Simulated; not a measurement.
# O8Be6In2, r2SCAN: a self-consistent calculation at fixed positions

Program: an electronic-structure code (development build), plane waves with its own PAW datasets. The cell is disordered. It was generated, and needn't be a real material.

## Input

Lengths are in Å, energies in eV and positions fractional. Keys for the starting density, mixing and convergence are left out.

```yaml
crystal:
  lattice:
    - [6.229867, -0.410398, -0.448974]
    - [0.233445, 4.163198, -0.396491]
    - [0.129286, -0.747577, 6.280593]
  atoms:
    - { symbol: O, position: [0.971925, 0.422046, 0.117502] }
    - { symbol: O, position: [0.477175, 0.45756, 0.542238] }
    - { symbol: Be, position: [0.211757, 0.701623, 0.464096] }
    - { symbol: Be, position: [0.212278, 0.236767, 0.63009] }
    - { symbol: O, position: [0.522082, 0.834845, 0.431735] }
    - { symbol: O, position: [0.474759, 0.996634, 0.721176] }
    - { symbol: O, position: [0.344209, 0.682139, 0.170986] }
    - { symbol: O, position: [0.773071, 0.739702, 0.283115] }
    - { symbol: O, position: [0.976094, 0.03638, 0.409387] }
    - { symbol: O, position: [0.377214, 0.630911, 0.81001] }
    - { symbol: In, position: [0.615893, 0.214378, 0.204199] }
    - { symbol: In, position: [0.852343, 0.544438, 0.601009] }
    - { symbol: Be, position: [0.208658, 0.144379, 0.218715] }
    - { symbol: Be, position: [0.117788, 0.926955, 0.865404] }
    - { symbol: Be, position: [0.669983, 0.639212, 0.966149] }
    - { symbol: Be, position: [0.783553, 0.118213, 0.831558] }
kpoints:
  mp_grid: { grid: [3, 5, 3], shift: [0.5, 0.5, 0.5] }
magnetization:
  spin_polarized: false
scf:
  occupations: { method: fermi_dirac, width: 0.0449 }
  lower_state_search: "off"
hamiltonian:
  pseudopotentials: { kind: paw }
  xc: r2scan
basis:
  ecutwfc: 500
```

## Result

- Free energy: -16304.5859 eV per cell, -1019.0366 eV per atom (its zero depends on the PAW datasets)
- Energy extrapolated to zero smearing: -16304.5631 eV per cell
- Valence electrons: 86
- k-points at the start of the run: 23
- Spin: not polarised

Electrons near each atom are the smooth valence density's integral over a sphere (radii in Å: O 0.95, Be 1.31, In 1.40). The spheres may overlap, only waves up to 11 Å⁻¹ are summed, and the values aren't ionic charges.

| Atom | Electrons |
|---|---|
| O 1 | 5.46 |
| O 2 | 5.55 |
| Be 3 | 1.83 |
| Be 4 | 1.91 |
| O 5 | 5.45 |
| O 6 | 5.44 |
| O 7 | 5.47 |
| O 8 | 5.55 |
| O 9 | 5.56 |
| O 10 | 5.49 |
| In 11 | 11.50 |
| In 12 | 11.56 |
| Be 13 | 1.63 |
| Be 14 | 1.61 |
| Be 15 | 1.73 |
| Be 16 | 1.82 |

Long-wave Fourier components of the smooth valence density, as its integral over the cell times exp(-iG·r), in electrons:

| h k l | d, Å | Re | Im |
|---|---|---|---|
| 1 0 0 | 6.253 | -11.7 | 11.8 |
| 0 0 1 | 6.179 | -13.1 | -9.36 |
| 1 0 -1 | 4.497 | -7.38 | -5.08 |
| 1 0 1 | 4.300 | 7.49 | -7.40 |
| 0 1 0 | 4.095 | -8.41 | 6.01 |
| 0 1 -1 | 3.802 | 4.30 | -0.62 |
| 1 -1 0 | 3.445 | -8.60 | 1.19 |
| 1 1 0 | 3.406 | 0.36 | -4.90 |
| 1 1 -1 | 3.272 | -1.84 | 8.82 |
| 1 -1 1 | 3.225 | -7.30 | 5.18 |
| 2 0 0 | 3.127 | 12.4 | 12.5 |
| 0 1 1 | 3.124 | -4.01 | -8.55 |
| 0 0 2 | 3.089 | -8.95 | -10.7 |
| 2 0 -1 | 2.841 | 3.63 | -6.46 |

This state isn't known to be the ground state.
